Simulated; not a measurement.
# CrSr7F16, PBEsol: a self-consistent calculation at fixed positions

Program: an electronic-structure code (development build), plane waves with its own PAW datasets. The cell is a crystal's, with a point defect. It was generated, and needn't be a real material.

## Input

Lengths are in Å, energies in eV and positions fractional. Keys for the starting density, mixing and convergence are left out.

```yaml
crystal:
  lattice:
    - [0.0, 5.86422914, 5.86422914]
    - [5.86422914, 0.0, 5.86422914]
    - [5.86422914, 5.86422914, 0.0]
  atoms:
    - { symbol: Cr, position: [0.0, 0.0, 0.0], spin: 2.0 }
    - { symbol: Sr, position: [0.0, 0.0, 0.5] }
    - { symbol: Sr, position: [0.0, 0.5, 0.0] }
    - { symbol: Sr, position: [0.0, 0.5, 0.5] }
    - { symbol: Sr, position: [0.5, 0.0, 0.0] }
    - { symbol: Sr, position: [0.5, 0.0, 0.5] }
    - { symbol: Sr, position: [0.5, 0.5, 0.0] }
    - { symbol: Sr, position: [0.5, 0.5, 0.5] }
    - { symbol: F, position: [0.124205317, 0.124205317, 0.124205317] }
    - { symbol: F, position: [0.124205317, 0.124205317, 0.627384048] }
    - { symbol: F, position: [0.124205317, 0.627384048, 0.124205317] }
    - { symbol: F, position: [0.125, 0.625, 0.625] }
    - { symbol: F, position: [0.627384048, 0.124205317, 0.124205317] }
    - { symbol: F, position: [0.625, 0.125, 0.625] }
    - { symbol: F, position: [0.625, 0.625, 0.125] }
    - { symbol: F, position: [0.625, 0.625, 0.625] }
    - { symbol: F, position: [0.375, 0.375, 0.375] }
    - { symbol: F, position: [0.375, 0.375, 0.875] }
    - { symbol: F, position: [0.375, 0.875, 0.375] }
    - { symbol: F, position: [0.372615952, 0.875794683, 0.875794683] }
    - { symbol: F, position: [0.875, 0.375, 0.375] }
    - { symbol: F, position: [0.875794683, 0.372615952, 0.875794683] }
    - { symbol: F, position: [0.875794683, 0.875794683, 0.372615952] }
    - { symbol: F, position: [0.875794683, 0.875794683, 0.875794683] }
kpoints:
  mp_grid: { grid: [3, 3, 3], shift: [0.0, 0.0, 0.0] }
magnetization:
  spin_polarized: true
scf:
  occupations: { method: fermi_dirac }
hamiltonian:
  pseudopotentials: { kind: paw }
  xc: pbesol
basis:
  ecutwfc: 420
total_charge: 2
```

## Result

- Free energy: -40650.7856 eV per cell, -1693.7827 eV per atom (its zero depends on the PAW datasets)
- Energy extrapolated to zero smearing: -40650.5902 eV per cell
- Valence electrons: 194
- k-points at the start of the run: 4
- Spin: collinear
- Total spin moment of the cell: about 2.4 μB

Electrons near each atom are the smooth valence density's integral over a sphere (radii in Å: Cr 1.40, Sr 1.40, F 0.96). The spheres may overlap, only waves up to 11 Å⁻¹ are summed, and the values aren't ionic charges. The spin moments are the program's own, from other spheres that don't overlap.

| Atom | Electrons | Spin moment, μB |
|---|---|---|
| Cr 1 | 12.11 | 3.09 |
| Sr 2 | 8.01 | 0.00 |
| Sr 3 | 8.01 | 0.00 |
| Sr 4 | 8.01 | 0.00 |
| Sr 5 | 8.01 | 0.00 |
| Sr 6 | 8.01 | 0.00 |
| Sr 7 | 8.01 | 0.00 |
| Sr 8 | 8.01 | 0.00 |
| F 9 | 6.62 | -0.09 |
| F 10 | 6.62 | -0.09 |
| F 11 | 6.62 | -0.09 |
| F 12 | 6.66 | -0.04 |
| F 13 | 6.62 | -0.09 |
| F 14 | 6.66 | -0.04 |
| F 15 | 6.66 | -0.04 |
| F 16 | 6.66 | -0.04 |
| F 17 | 6.66 | -0.04 |
| F 18 | 6.66 | -0.04 |
| F 19 | 6.66 | -0.04 |
| F 20 | 6.62 | -0.09 |
| F 21 | 6.66 | -0.04 |
| F 22 | 6.62 | -0.09 |
| F 23 | 6.62 | -0.09 |
| F 24 | 6.62 | -0.09 |

Long-wave Fourier components of the smooth valence density, as its integral over the cell times exp(-iG·r), in electrons:

| h k l | d, Å | Re | Im |
|---|---|---|---|
| 0 0 1 | 6.771 | 4.35 | 0.00 |
| 0 1 0 | 6.771 | 4.35 | 0.00 |
| 1 0 0 | 6.771 | 4.35 | 0.00 |
| 1 1 1 | 6.771 | 4.35 | 0.00 |
| 0 1 1 | 5.864 | 4.80 | 0.00 |
| 1 0 1 | 5.864 | 4.80 | 0.00 |
| 1 1 0 | 5.864 | 4.80 | 0.00 |
| 0 1 -1 | 4.147 | 4.27 | 0.00 |
| 1 0 -1 | 4.147 | 4.27 | 0.00 |
| 1 1 2 | 4.147 | 4.27 | 0.00 |
| 1 -1 0 | 4.147 | 4.27 | 0.00 |
| 1 2 1 | 4.147 | 4.27 | 0.00 |
| 2 1 1 | 4.147 | 4.27 | 0.00 |
| 0 1 2 | 3.536 | 4.57 | 0.00 |

This state isn't known to be the ground state.
